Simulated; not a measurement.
# AuGd2Si4Pt6, PBE: a self-consistent calculation at fixed positions

Program: an electronic-structure code (development build), plane waves with its own PAW datasets. The cell is a known structure type with other elements put in, then strained and with its atoms displaced. It was generated, and needn't be a real material.

## Input

Lengths are in Å, energies in eV and positions fractional. Keys for the starting density, mixing and convergence are left out.

```yaml
crystal:
  lattice:
    - [4.301633, 0.041637, -0.035633]
    - [-2.114758, 3.628066, 0.011287]
    - [-2.282737, 1.165018, 17.182653]
  atoms:
    - { symbol: Au, position: [0.998374, 0.998029, 0.994522] }
    - { symbol: Gd, position: [0.419804, 0.538549, 0.29623] }
    - { symbol: Gd, position: [0.586434, 0.456819, 0.697164] }
    - { symbol: Si, position: [0.140436, 0.846674, 0.41289] }
    - { symbol: Si, position: [0.8425, 0.164849, 0.59054] }
    - { symbol: Si, position: [0.72819, 0.234473, 0.194306] }
    - { symbol: Si, position: [0.255487, 0.705014, 0.800955] }
    - { symbol: Pt, position: [0.828302, 0.18125, 0.445217] }
    - { symbol: Pt, position: [0.216562, 0.827642, 0.547794] }
    - { symbol: Pt, position: [0.675726, 0.305253, 0.04558] }
    - { symbol: Pt, position: [0.342524, 0.699034, 0.959743] }
    - { symbol: Pt, position: [0.053843, 0.946998, 0.155751] }
    - { symbol: Pt, position: [0.92715, 0.055821, 0.849169] }
kpoints:
  mp_grid: { grid: [5, 5, 1], shift: [0.0, 0.5, 0.0] }
magnetization:
  spin_polarized: false
scf:
  occupations: { method: fermi_dirac }
  lower_state_search: "off"
hamiltonian:
  pseudopotentials: { kind: paw }
  xc: pbe
basis:
  ecutwfc: 420
```

## Result

- Free energy: -109486.5127 eV per cell, -8422.0394 eV per atom (its zero depends on the PAW datasets)
- Energy extrapolated to zero smearing: -109485.5854 eV per cell
- Valence electrons: 179
- k-points at the start of the run: 13
- Spin: not polarised

Electrons near each atom are the smooth valence density's integral over a sphere (radii in Å: Au 1.40, Gd 1.40, Si 1.40, Pt 1.40). The spheres may overlap, only waves up to 11 Å⁻¹ are summed, and the values aren't ionic charges.

| Atom | Electrons |
|---|---|
| Au 1 | 18.39 |
| Gd 2 | 15.76 |
| Gd 3 | 15.79 |
| Si 4 | 3.60 |
| Si 5 | 3.46 |
| Si 6 | 3.41 |
| Si 7 | 3.27 |
| Pt 8 | 16.99 |
| Pt 9 | 17.05 |
| Pt 10 | 17.00 |
| Pt 11 | 17.07 |
| Pt 12 | 16.90 |
| Pt 13 | 16.94 |

Long-wave Fourier components of the smooth valence density, as its integral over the cell times exp(-iG·r), in electrons:

| h k l | d, Å | Re | Im |
|---|---|---|---|
| 0 0 1 | 17.165 | 24.6 | -1.09 |
| 0 0 2 | 8.583 | 32.6 | 0.45 |
| 0 0 3 | 5.722 | 10.1 | 2.13 |
| 0 0 4 | 4.291 | 21.3 | 4.03 |
| 1 0 0 | 3.723 | 13.6 | 1.56 |
| 1 0 -1 | 3.707 | 15.9 | 3.75 |
| 1 -1 -1 | 3.668 | 18.5 | 1.97 |
| 0 1 0 | 3.640 | 18.2 | -0.75 |
| 1 -1 0 | 3.631 | 11.1 | 3.73 |
| 0 1 1 | 3.611 | 11.7 | 0.46 |
| 1 0 1 | 3.573 | 6.34 | 1.44 |
| 1 -1 -2 | 3.544 | 11.0 | -0.03 |
| 1 0 -2 | 3.531 | 19.6 | -4.78 |
| 0 1 -1 | 3.513 | 15.9 | 0.46 |

This state isn't known to be the ground state.
